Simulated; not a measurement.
# Nd2Cr2O8, r2SCAN +U: a self-consistent calculation at fixed positions

Program: an electronic-structure code (development build), plane waves with its own PAW datasets. The cell matches entry 1008134 of the Crystallography Open Database, at 0.992 times its volume per atom.

## Input

Lengths are in Å, energies in eV and positions fractional. Keys for the starting density, mixing and convergence are left out.

```yaml
crystal:
  lattice:
    - [-3.64588914, 3.64588914, 3.19258409]
    - [3.64588914, -3.64588914, 3.19258409]
    - [3.64588914, 3.64588914, -3.19258409]
  atoms:
    - { symbol: Nd, position: [0.0, 0.0, 0.0], spin: 3.0 }
    - { symbol: Nd, position: [0.75, 0.25, 0.5], spin: 3.0 }
    - { symbol: Cr, position: [0.5, 0.5, 0.0], spin: 3.0 }
    - { symbol: Cr, position: [0.25, 0.75, 0.5], spin: 3.0 }
    - { symbol: O, position: [0.514, 0.332, 0.182] }
    - { symbol: O, position: [0.082, 0.4, 0.318] }
    - { symbol: O, position: [0.15, 0.332, 0.818] }
    - { symbol: O, position: [0.082, 0.764, 0.682] }
    - { symbol: O, position: [0.236, 0.918, 0.318] }
    - { symbol: O, position: [0.668, 0.486, 0.818] }
    - { symbol: O, position: [0.6, 0.918, 0.682] }
    - { symbol: O, position: [0.668, 0.85, 0.182] }
kpoints:
  mp_grid: { grid: [4, 4, 4], shift: [0.5, 0.5, 0.5] }
magnetization:
  spin_polarized: true
scf:
  occupations: { method: fermi_dirac, width: 0.0366 }
hamiltonian:
  pseudopotentials: { kind: paw }
  xc: r2scan
  hubbard:
    projectors: all-electron-ortho-atomic
    sites:
      - { species: Cr, l: d, u_eff: 6.68 }
      - { species: Nd, l: f, u_eff: 3.98 }
basis:
  ecutwfc: 500
```

## Result

- Free energy: -26002.8224 eV per cell, -2166.9019 eV per atom (its zero depends on the PAW datasets)
- Energy extrapolated to zero smearing: -26002.8191 eV per cell
- Valence electrons: 104
- k-points at the start of the run: 32 (the crystal's symmetry wasn't imposed)
- Spin: collinear
- Total spin moment of the cell: about 8.0 μB

Electrons near each atom are the smooth valence density's integral over a sphere (radii in Å: Nd 1.40, Cr 1.40, O 0.95). The spheres may overlap, only waves up to 11 Å⁻¹ are summed, and the values aren't ionic charges. The spin moments are the program's own, from other spheres that don't overlap.

| Atom | Electrons | Spin moment, μB |
|---|---|---|
| Nd 1 | 11.43 | 2.90 |
| Nd 2 | 11.43 | 2.90 |
| Cr 3 | 15.91 | 1.32 |
| Cr 4 | 15.91 | 1.32 |
| O 5 | 5.76 | -0.17 |
| O 6 | 5.76 | -0.17 |
| O 7 | 5.76 | -0.17 |
| O 8 | 5.76 | -0.17 |
| O 9 | 5.76 | -0.17 |
| O 10 | 5.76 | -0.17 |
| O 11 | 5.76 | -0.17 |
| O 12 | 5.76 | -0.17 |

Long-wave Fourier components of the smooth valence density, as its integral over the cell times exp(-iG·r), in electrons:

| h k l | d, Å | Re | Im |
|---|---|---|---|
| 0 1 0 | 4.804 | -3.61 | 3.61 |
| 0 1 -1 | 4.804 | -3.61 | -3.61 |
| 1 0 0 | 4.804 | -3.61 | -3.61 |
| 1 0 -1 | 4.804 | -3.61 | 3.61 |
| 1 -1 1 | 3.646 | 43.2 | 0.00 |
| 1 -1 -1 | 3.646 | 43.2 | 0.00 |
| 0 1 1 | 2.904 | -9.88 | -9.84 |
| 0 1 -2 | 2.904 | -9.88 | 9.83 |
| 1 0 1 | 2.904 | -9.88 | 9.84 |
| 1 0 -2 | 2.904 | -9.88 | -9.83 |
| 1 -2 0 | 2.904 | -9.84 | 9.88 |
| 1 -2 1 | 2.904 | -9.84 | -9.88 |
| 2 -1 0 | 2.904 | -9.83 | 9.88 |
| 2 -1 -1 | 2.904 | -9.83 | -9.88 |

This state isn't known to be the ground state. An open f shell has many self-consistent states, and a run often ends in a higher one.
